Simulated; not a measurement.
# Be4Ni4, PBE: a self-consistent calculation at fixed positions

Program: an electronic-structure code (development build), plane waves with its own PAW datasets. The cell is a known structure type with other elements put in, then strained and with its atoms displaced. It was generated, and needn't be a real material.

## Input

Lengths are in Å, energies in eV and positions fractional. Keys for the starting density, mixing and convergence are left out.

```yaml
crystal:
  lattice:
    - [5.834351, 0.051549, -0.022687]
    - [0.03051, 3.328848, -0.075411]
    - [-0.017409, -0.097768, 4.326652]
  atoms:
    - { symbol: Be, position: [0.201646, 0.251753, 0.636931] }
    - { symbol: Be, position: [0.314423, 0.757356, 0.132141] }
    - { symbol: Be, position: [0.68747, 0.229244, 0.850074] }
    - { symbol: Be, position: [0.80375, 0.769688, 0.330834] }
    - { symbol: Ni, position: [0.020218, 0.286392, 0.130709] }
    - { symbol: Ni, position: [0.444904, 0.835856, 0.653003] }
    - { symbol: Ni, position: [0.558371, 0.264471, 0.339156] }
    - { symbol: Ni, position: [0.944168, 0.738077, 0.840872] }
kpoints:
  mp_grid: { grid: [3, 5, 4], shift: [0.5, 0.5, 0.5] }
magnetization:
  spin_polarized: false
scf:
  occupations: { method: fermi_dirac }
  lower_state_search: "off"
hamiltonian:
  pseudopotentials: { kind: paw }
  xc: pbe
basis:
  ecutwfc: 420
```

## Result

- Free energy: -23728.6284 eV per cell, -2966.0786 eV per atom (its zero depends on the PAW datasets)
- Energy extrapolated to zero smearing: -23728.5611 eV per cell
- Valence electrons: 80
- k-points at the start of the run: 30
- Spin: not polarised

Electrons near each atom are the smooth valence density's integral over a sphere (radii in Å: Be 1.31, Ni 1.38). The spheres may overlap, only waves up to 11 Å⁻¹ are summed, and the values aren't ionic charges.

| Atom | Electrons |
|---|---|
| Be 1 | 2.17 |
| Be 2 | 1.93 |
| Be 3 | 2.23 |
| Be 4 | 2.18 |
| Ni 5 | 18.21 |
| Ni 6 | 18.16 |
| Ni 7 | 18.06 |
| Ni 8 | 18.20 |

Long-wave Fourier components of the smooth valence density, as its integral over the cell times exp(-iG·r), in electrons:

| h k l | d, Å | Re | Im |
|---|---|---|---|
| 1 0 0 | 5.833 | 0.72 | 3.93 |
| 0 0 1 | 4.323 | 1.98 | 1.24 |
| 1 0 -1 | 3.486 | 28.6 | 0.46 |
| 1 0 1 | 3.461 | 34.6 | 2.72 |
| 0 1 0 | 3.326 | 2.00 | -1.66 |
| 2 0 0 | 2.917 | 42.0 | 4.96 |
| 1 1 0 | 2.912 | -6.98 | -1.35 |
| 1 -1 0 | 2.868 | -11.7 | -3.91 |
| 0 1 -1 | 2.696 | 32.9 | -8.79 |
| 0 1 1 | 2.580 | -43.3 | 6.60 |
| 1 1 -1 | 2.465 | -7.91 | 6.86 |
| 1 -1 1 | 2.429 | 9.99 | 2.44 |
| 2 0 -1 | 2.426 | 24.3 | 2.86 |
| 2 0 1 | 2.410 | -18.4 | 1.27 |

This state isn't known to be the ground state.
